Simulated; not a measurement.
# Co4Si2O8, PBE +U: a self-consistent calculation at fixed positions

Program: an electronic-structure code (development build), plane waves with its own PAW datasets. The cell is a known structure type with other elements put in, at an estimated volume. It was generated, and needn't be a real material.

## Input

Lengths are in Å, energies in eV and positions fractional. Keys for the starting density, mixing and convergence are left out.

```yaml
crystal:
  lattice:
    - [-2.79825728, 0.0, 4.7049134]
    - [2.79825728, 0.0, 4.7049134]
    - [2.79825728, 5.48062228, 0.0]
  atoms:
    - { symbol: Co, position: [0.48148, 0.48148, 0.25], spin: 3.0 }
    - { symbol: Co, position: [0.76852, 0.76852, 0.25], spin: -3.0 }
    - { symbol: Co, position: [0.51852, 0.51852, 0.75], spin: 3.0 }
    - { symbol: Co, position: [0.23148, 0.23148, 0.75], spin: -3.0 }
    - { symbol: Si, position: [0.125, 0.125, 0.25] }
    - { symbol: Si, position: [0.875, 0.875, 0.75] }
    - { symbol: O, position: [0.3222, 0.1386, 0.0968] }
    - { symbol: O, position: [0.1386, 0.3222, 0.4032] }
    - { symbol: O, position: [0.2646, 0.7746, 0.4032] }
    - { symbol: O, position: [0.7746, 0.2646, 0.0968] }
    - { symbol: O, position: [0.6778, 0.8614, 0.9032] }
    - { symbol: O, position: [0.8614, 0.6778, 0.5968] }
    - { symbol: O, position: [0.7354, 0.2254, 0.5968] }
    - { symbol: O, position: [0.2254, 0.7354, 0.9032] }
kpoints:
  mp_grid: { grid: [4, 4, 4], shift: [0.0, 0.0, 0.5] }
magnetization:
  spin_polarized: true
scf:
  occupations: { method: fermi_dirac }
hamiltonian:
  pseudopotentials: { kind: paw }
  xc: pbe
  hubbard:
    projectors: all-electron-ortho-atomic
    sites: [{ species: Co, l: d, u_eff: 6.82 }]
basis:
  ecutwfc: 420
```

## Result

- Free energy: -26310.3944 eV per cell, -1879.3139 eV per atom (its zero depends on the PAW datasets)
- Energy extrapolated to zero smearing: -26310.3944 eV per cell
- Valence electrons: 124
- k-points at the start of the run: 20
- Spin: collinear
- Total spin moment of the cell: about 0.0 μB

Electrons near each atom are the smooth valence density's integral over a sphere (radii in Å: Co 1.39, Si 1.40, O 0.95). The spheres may overlap, only waves up to 11 Å⁻¹ are summed, and the values aren't ionic charges. The spin moments are the program's own, from other spheres that don't overlap.

| Atom | Electrons | Spin moment, μB |
|---|---|---|
| Co 1 | 16.50 | 2.55 |
| Co 2 | 16.50 | -2.55 |
| Co 3 | 16.50 | 2.55 |
| Co 4 | 16.50 | -2.55 |
| Si 5 | 7.76 | 0.00 |
| Si 6 | 7.76 | 0.00 |
| O 7 | 5.91 | -0.04 |
| O 8 | 5.91 | -0.04 |
| O 9 | 5.91 | 0.04 |
| O 10 | 5.91 | 0.04 |
| O 11 | 5.91 | -0.04 |
| O 12 | 5.91 | -0.04 |
| O 13 | 5.91 | 0.04 |
| O 14 | 5.91 | 0.04 |

Long-wave Fourier components of the smooth valence density, as the integral over the cell of the density times exp(-iG·r), in electrons:

| h k l | d, Å | Re | Im |
|---|---|---|---|
| 0 1 0 | 4.405 | -19.4 | 0.00 |
| 0 1 1 | 4.405 | 19.4 | 0.00 |
| 1 0 0 | 4.405 | -19.4 | 0.00 |
| 1 0 -1 | 4.405 | -19.4 | 0.00 |
| 1 1 1 | 3.570 | 3.88 | 0.00 |
| 1 1 -1 | 3.570 | -3.88 | 0.00 |
| 0 1 2 | 2.909 | 5.56 | 0.00 |
| 0 1 -1 | 2.909 | -5.56 | 0.00 |
| 1 0 1 | 2.909 | 5.56 | 0.00 |
| 1 0 -2 | 2.909 | 5.56 | 0.00 |
| 0 0 2 | 2.740 | -37.0 | 0.00 |
| 1 2 0 | 2.655 | -35.2 | 0.00 |
| 1 2 1 | 2.655 | -35.2 | 0.00 |
| 2 1 0 | 2.655 | -35.2 | 0.00 |

This state isn't known to be the ground state.
